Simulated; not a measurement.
# Rb2NaCrF6, r2SCAN +U: a self-consistent calculation at fixed positions

Program: an electronic-structure code (development build), plane waves with its own PAW datasets. The cell is strained, with displaced atoms. It was generated, and needn't be a real material.

## Input

Lengths are in Å, energies in eV and positions fractional. Keys for the starting density, mixing and convergence are left out.

```yaml
crystal:
  lattice:
    - [-0.085823, 4.301161, 4.307896]
    - [4.1352, 0.045169, 4.176904]
    - [4.217917, 4.252886, -0.037548]
  atoms:
    - { symbol: Rb, position: [0.255432, 0.24253, 0.251] }
    - { symbol: Rb, position: [0.743969, 0.7579, 0.753669] }
    - { symbol: Na, position: [0.49537, 0.494424, 0.508748] }
    - { symbol: Cr, position: [0.99099, 0.004276, 0.999726] }
    - { symbol: F, position: [0.764886, 0.218404, 0.245003] }
    - { symbol: F, position: [0.232777, 0.765566, 0.231657] }
    - { symbol: F, position: [0.22416, 0.774097, 0.766339] }
    - { symbol: F, position: [0.765846, 0.225366, 0.778113] }
    - { symbol: F, position: [0.229301, 0.232469, 0.767813] }
    - { symbol: F, position: [0.774828, 0.770492, 0.226542] }
kpoints:
  mp_grid: { grid: [4, 4, 4], shift: [0.0, 0.0, 0.0] }
magnetization:
  spin_polarized: true
scf:
  occupations: { method: fermi_dirac }
hamiltonian:
  pseudopotentials: { kind: paw }
  xc: r2scan
  hubbard:
    projectors: all-electron-ortho-atomic
    sites: [{ species: Cr, l: d, u_eff: 1.65 }]
    double_counting: amf
basis:
  ecutwfc: 500
```

## Result

- Free energy: -16300.5702 eV per cell, -1630.0570 eV per atom (its zero depends on the PAW datasets)
- Energy extrapolated to zero smearing: -16300.5702 eV per cell
- Valence electrons: 83
- k-points at the start of the run: 36
- Spin: collinear
- Total spin moment of the cell: about 3.0 μB

Electrons near each atom are the smooth valence density's integral over a sphere (radii in Å: Rb 1.40, Na 1.40, Cr 1.40, F 0.96). The spheres may overlap, only waves up to 11 Å⁻¹ are summed, and the values aren't ionic charges. The spin moments are the program's own, from other spheres that don't overlap.

| Atom | Electrons | Spin moment, μB |
|---|---|---|
| Rb 1 | 7.47 | 0.00 |
| Rb 2 | 7.47 | 0.00 |
| Na 3 | 8.41 | 0.00 |
| Cr 4 | 13.91 | 2.34 |
| F 5 | 6.75 | 0.03 |
| F 6 | 6.74 | 0.02 |
| F 7 | 6.75 | 0.03 |
| F 8 | 6.76 | 0.03 |
| F 9 | 6.74 | 0.02 |
| F 10 | 6.75 | 0.03 |

Eigenvalues of the Hubbard occupation matrices (spin up; spin down):

- Cr 4 3d: 0.22 0.22 0.98 0.98 0.98; 0.09 0.09 0.10 0.21 0.21

Long-wave Fourier components of the smooth valence density, as the integral over the cell of the density times exp(-iG·r), in electrons:

| h k l | d, Å | Re | Im |
|---|---|---|---|
| 1 0 0 | 5.003 | 8.17 | 0.42 |
| 0 0 1 | 4.929 | 8.30 | 0.37 |
| 1 1 1 | 4.870 | 8.24 | 0.28 |
| 0 1 0 | 4.802 | 9.73 | -0.47 |
| 1 1 0 | 4.258 | 19.6 | 2.22 |
| 1 0 1 | 4.254 | 19.6 | 0.96 |
| 0 1 1 | 4.217 | 19.6 | -0.01 |
| 1 0 -1 | 3.058 | 13.9 | 1.17 |
| 2 1 1 | 3.043 | 13.9 | 1.73 |
| 1 -1 0 | 2.995 | 13.8 | 0.86 |
| 1 1 2 | 2.995 | 13.6 | 0.36 |
| 0 1 -1 | 2.977 | 13.7 | 0.76 |
| 1 2 1 | 2.938 | 13.6 | 0.21 |
| 2 1 0 | 2.610 | -0.12 | 0.40 |

This state isn't known to be the ground state.
